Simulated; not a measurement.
# NaBr6PtCs2, PBE: a self-consistent calculation at fixed positions

Program: an electronic-structure code (development build), plane waves with its own PAW datasets. The cell is a known structure type with other elements put in, then strained and with its atoms displaced. It was generated, and needn't be a real material.

## Input

Lengths are in Å, energies in eV and positions fractional. Keys for the starting density, mixing and convergence are left out.

```yaml
crystal:
  lattice:
    - [-0.078571, 5.728891, 5.806378]
    - [5.673254, 0.185931, 5.541876]
    - [5.84604, 5.637176, 0.013145]
  atoms:
    - { symbol: Na, position: [0.494574, 0.518685, 0.51498] }
    - { symbol: Br, position: [0.759815, 0.274498, 0.238411] }
    - { symbol: Br, position: [0.273696, 0.720991, 0.270068] }
    - { symbol: Br, position: [0.263727, 0.769407, 0.751092] }
    - { symbol: Br, position: [0.760188, 0.235023, 0.746041] }
    - { symbol: Br, position: [0.227826, 0.237874, 0.743755] }
    - { symbol: Br, position: [0.763144, 0.765117, 0.248412] }
    - { symbol: Pt, position: [0.045006, 0.969506, 0.992011] }
    - { symbol: Cs, position: [0.229448, 0.280593, 0.263781] }
    - { symbol: Cs, position: [0.731669, 0.793003, 0.793335] }
kpoints:
  mp_grid: { grid: [3, 3, 3], shift: [0.5, 0.5, 0.0] }
magnetization:
  spin_polarized: false
scf:
  occupations: { method: fermi_dirac }
  lower_state_search: "off"
hamiltonian:
  pseudopotentials: { kind: paw }
  xc: pbe
basis:
  ecutwfc: 420
```

## Result

- Free energy: -42059.9238 eV per cell, -4205.9924 eV per atom (its zero depends on the PAW datasets)
- Energy extrapolated to zero smearing: -42059.8618 eV per cell
- Valence electrons: 87
- k-points at the start of the run: 14
- Spin: not polarised

Electrons near each atom are the smooth valence density's integral over a sphere (radii in Å: Na 1.40, Br 1.40, Pt 1.40, Cs 1.40). The spheres may overlap, only waves up to 11 Å⁻¹ are summed, and the values aren't ionic charges.

| Atom | Electrons |
|---|---|
| Na 1 | 8.31 |
| Br 2 | 5.97 |
| Br 3 | 6.02 |
| Br 4 | 6.06 |
| Br 5 | 6.01 |
| Br 6 | 6.03 |
| Br 7 | 6.00 |
| Pt 8 | 16.52 |
| Cs 9 | 6.67 |
| Cs 10 | 6.68 |

Long-wave Fourier components of the smooth valence density, as its integral over the cell times exp(-iG·r), in electrons:

| h k l | d, Å | Re | Im |
|---|---|---|---|
| 1 0 0 | 6.729 | 7.99 | -4.45 |
| 1 1 1 | 6.611 | 8.12 | 1.35 |
| 0 0 1 | 6.579 | 8.48 | 1.30 |
| 0 1 0 | 6.322 | 8.27 | 3.70 |
| 0 1 1 | 5.794 | 22.2 | 9.44 |
| 1 1 0 | 5.658 | 21.6 | -2.88 |
| 1 0 1 | 5.584 | 21.2 | -1.44 |
| 1 0 -1 | 4.141 | 20.4 | -0.19 |
| 2 1 1 | 4.077 | 20.6 | -8.55 |
| 1 1 2 | 4.058 | 19.7 | -3.56 |
| 1 -1 0 | 3.985 | 19.2 | 0.09 |
| 1 2 1 | 3.961 | 20.0 | -1.27 |
| 0 1 -1 | 3.879 | 20.7 | -1.50 |
| 0 1 2 | 3.519 | 1.47 | 6.57 |

This state isn't known to be the ground state.
